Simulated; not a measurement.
# V2Mg2O6, PBE +U: a self-consistent calculation at fixed positions

Program: an electronic-structure code (development build), plane waves with its own PAW datasets. The cell is strained, with displaced atoms. It was generated, and needn't be a real material.

## Input

Lengths are in Å, energies in eV and positions fractional. Keys for the starting density, mixing and convergence are left out.

```yaml
crystal:
  lattice:
    - [5.416244, 0.027009, 0.010345]
    - [2.682552, -5.097389, 0.03285]
    - [-0.010243, 0.028949, -5.319463]
  atoms:
    - { symbol: V, position: [0.331573, 0.348003, 0.99562], spin: 2.0 }
    - { symbol: V, position: [0.66444, 0.643213, 0.005555], spin: 2.0 }
    - { symbol: Mg, position: [0.192139, 0.61562, 0.498092] }
    - { symbol: Mg, position: [0.808684, 0.378673, 0.496506] }
    - { symbol: O, position: [0.495431, 0.50296, 0.745155] }
    - { symbol: O, position: [0.998551, 0.505138, 0.24718] }
    - { symbol: O, position: [0.501784, 0.503889, 0.248137] }
    - { symbol: O, position: [0.001776, 0.497689, 0.752897] }
    - { symbol: O, position: [0.998517, 0.996548, 0.503906] }
    - { symbol: O, position: [0.497166, 0.011694, 0.999412] }
kpoints:
  mp_grid: { grid: [4, 4, 4], shift: [0.5, 0.0, 0.0] }
magnetization:
  spin_polarized: true
scf:
  occupations: { method: fermi_dirac }
hamiltonian:
  pseudopotentials: { kind: paw }
  xc: pbe
  hubbard:
    projectors: all-electron-ortho-atomic
    sites: [{ species: V, l: d, u_eff: 4.73 }]
total_charge: 2
basis:
  ecutwfc: 420
```

## Result

- Free energy: -13084.6833 eV per cell, -1308.4683 eV per atom (its zero depends on the PAW datasets)
- Energy extrapolated to zero smearing: -13084.6158 eV per cell
- Valence electrons: 80
- k-points at the start of the run: 32
- Spin: collinear
- Total spin moment of the cell: about 0.0 μB

Electrons near each atom are the smooth valence density's integral over a sphere (radii in Å: V 1.40, Mg 1.40, O 0.95). The spheres may overlap, only waves up to 11 Å⁻¹ are summed, and the values aren't ionic charges. The spin moments are the program's own, from other spheres that don't overlap.

| Atom | Electrons | Spin moment, μB |
|---|---|---|
| V 1 | 12.66 | 0.81 |
| V 2 | 12.31 | 0.91 |
| Mg 3 | 9.94 | 0.00 |
| Mg 4 | 9.84 | 0.00 |
| O 5 | 5.68 | -0.13 |
| O 6 | 5.65 | -0.19 |
| O 7 | 5.70 | -0.11 |
| O 8 | 5.63 | -0.21 |
| O 9 | 5.25 | -1.21 |
| O 10 | 5.68 | -0.14 |

Long-wave Fourier components of the smooth valence density, as its integral over the cell times exp(-iG·r), in electrons:

| h k l | d, Å | Re | Im |
|---|---|---|---|
| 0 0 1 | 5.319 | 4.36 | -0.21 |
| 0 1 0 | 5.111 | -36.3 | -0.54 |
| 1 0 0 | 4.806 | -4.45 | -0.32 |
| 1 1 0 | 4.766 | -2.01 | 0.24 |
| 0 1 -1 | 3.705 | -0.26 | -1.00 |
| 0 1 1 | 3.665 | 1.09 | -0.23 |
| 1 0 1 | 3.569 | -22.9 | -0.22 |
| 1 1 -1 | 3.565 | -21.8 | -0.21 |
| 1 0 -1 | 3.563 | -24.6 | -0.30 |
| 1 1 1 | 3.535 | -23.1 | -0.18 |
| 1 -1 0 | 2.897 | 2.94 | -0.28 |
| 1 2 0 | 2.871 | 2.35 | 1.58 |
| 2 1 0 | 2.708 | 19.6 | 1.09 |
| 0 0 2 | 2.660 | 19.7 | -0.17 |

This state isn't known to be the ground state.
